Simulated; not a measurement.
# Li4Zn2Sn2Se8, PBE: a self-consistent calculation at fixed positions

Program: an electronic-structure code (development build), plane waves with its own PAW datasets. The cell is strained, with displaced atoms. It was generated, and needn't be a real material.

## Input

Lengths are in Å, energies in eV and positions fractional. Keys for the starting density, mixing and convergence are left out.

```yaml
crystal:
  lattice:
    - [6.571236, 0.192057, 0.027569]
    - [0.201983, 7.005566, -0.170379]
    - [0.027191, -0.201926, 8.32601]
  atoms:
    - { symbol: Li, position: [0.371873, 0.165213, 0.355973] }
    - { symbol: Li, position: [0.875524, 0.845404, 0.847176] }
    - { symbol: Li, position: [0.368389, 0.677558, 0.090483] }
    - { symbol: Li, position: [0.866859, 0.329396, 0.578062] }
    - { symbol: Zn, position: [0.365809, 0.667414, 0.609515] }
    - { symbol: Zn, position: [0.856256, 0.323103, 0.117643] }
    - { symbol: Sn, position: [0.890109, 0.832229, 0.359748] }
    - { symbol: Sn, position: [0.379382, 0.174569, 0.857537] }
    - { symbol: Se, position: [0.496564, 0.826656, 0.351288] }
    - { symbol: Se, position: [0.982853, 0.185238, 0.860194] }
    - { symbol: Se, position: [0.493272, 0.338438, 0.611538] }
    - { symbol: Se, position: [0.989417, 0.663209, 0.116991] }
    - { symbol: Se, position: [0.490574, 0.837536, 0.843924] }
    - { symbol: Se, position: [0.975384, 0.166454, 0.366355] }
    - { symbol: Se, position: [0.99139, 0.659076, 0.610817] }
    - { symbol: Se, position: [0.505697, 0.311907, 0.114988] }
kpoints:
  mp_grid: { grid: [3, 3, 2], shift: [0.0, 0.0, 0.0] }
magnetization:
  spin_polarized: false
scf:
  occupations: { method: fermi_dirac }
  lower_state_search: "off"
hamiltonian:
  pseudopotentials: { kind: paw }
  xc: pbe
basis:
  ecutwfc: 420
```

## Result

- Free energy: -63269.6803 eV per cell, -3954.3550 eV per atom (its zero depends on the PAW datasets)
- Energy extrapolated to zero smearing: -63269.6803 eV per cell
- Valence electrons: 192
- k-points at the start of the run: 10
- Spin: not polarised

Electrons near each atom are the smooth valence density's integral over a sphere (radii in Å: Li 1.40, Zn 1.40, Sn 1.40, Se 1.40). The spheres may overlap, only waves up to 11 Å⁻¹ are summed, and the values aren't ionic charges.

| Atom | Electrons |
|---|---|
| Li 1 | 2.85 |
| Li 2 | 2.83 |
| Li 3 | 2.77 |
| Li 4 | 3.15 |
| Zn 5 | 11.32 |
| Zn 6 | 11.36 |
| Sn 7 | 12.43 |
| Sn 8 | 12.37 |
| Se 9 | 15.07 |
| Se 10 | 15.08 |
| Se 11 | 15.13 |
| Se 12 | 15.17 |
| Se 13 | 15.18 |
| Se 14 | 15.22 |
| Se 15 | 15.11 |
| Se 16 | 15.18 |

Long-wave Fourier components of the smooth valence density, as the integral over the cell of the density times exp(-iG·r), in electrons:

| h k l | d, Å | Re | Im |
|---|---|---|---|
| 0 0 1 | 8.318 | -2.39 | -0.34 |
| 0 1 0 | 6.990 | 0.54 | -2.39 |
| 1 0 0 | 6.563 | -0.22 | 4.12 |
| 0 1 -1 | 5.485 | -1.33 | -20.5 |
| 0 1 1 | 5.227 | 4.32 | -23.4 |
| 1 0 1 | 5.176 | 17.9 | -15.6 |
| 1 0 -1 | 5.128 | -20.2 | 19.2 |
| 1 1 0 | 4.930 | 1.73 | 2.75 |
| 1 -1 0 | 4.651 | -6.26 | -1.47 |
| 1 1 -1 | 4.293 | -10.9 | -3.74 |
| 1 1 1 | 4.191 | -6.75 | -10.0 |
| 0 0 2 | 4.159 | -5.59 | -0.48 |
| 1 -1 1 | 4.130 | -11.4 | -8.86 |
| 1 -1 -1 | 3.993 | -7.42 | -8.88 |

This state isn't known to be the ground state.
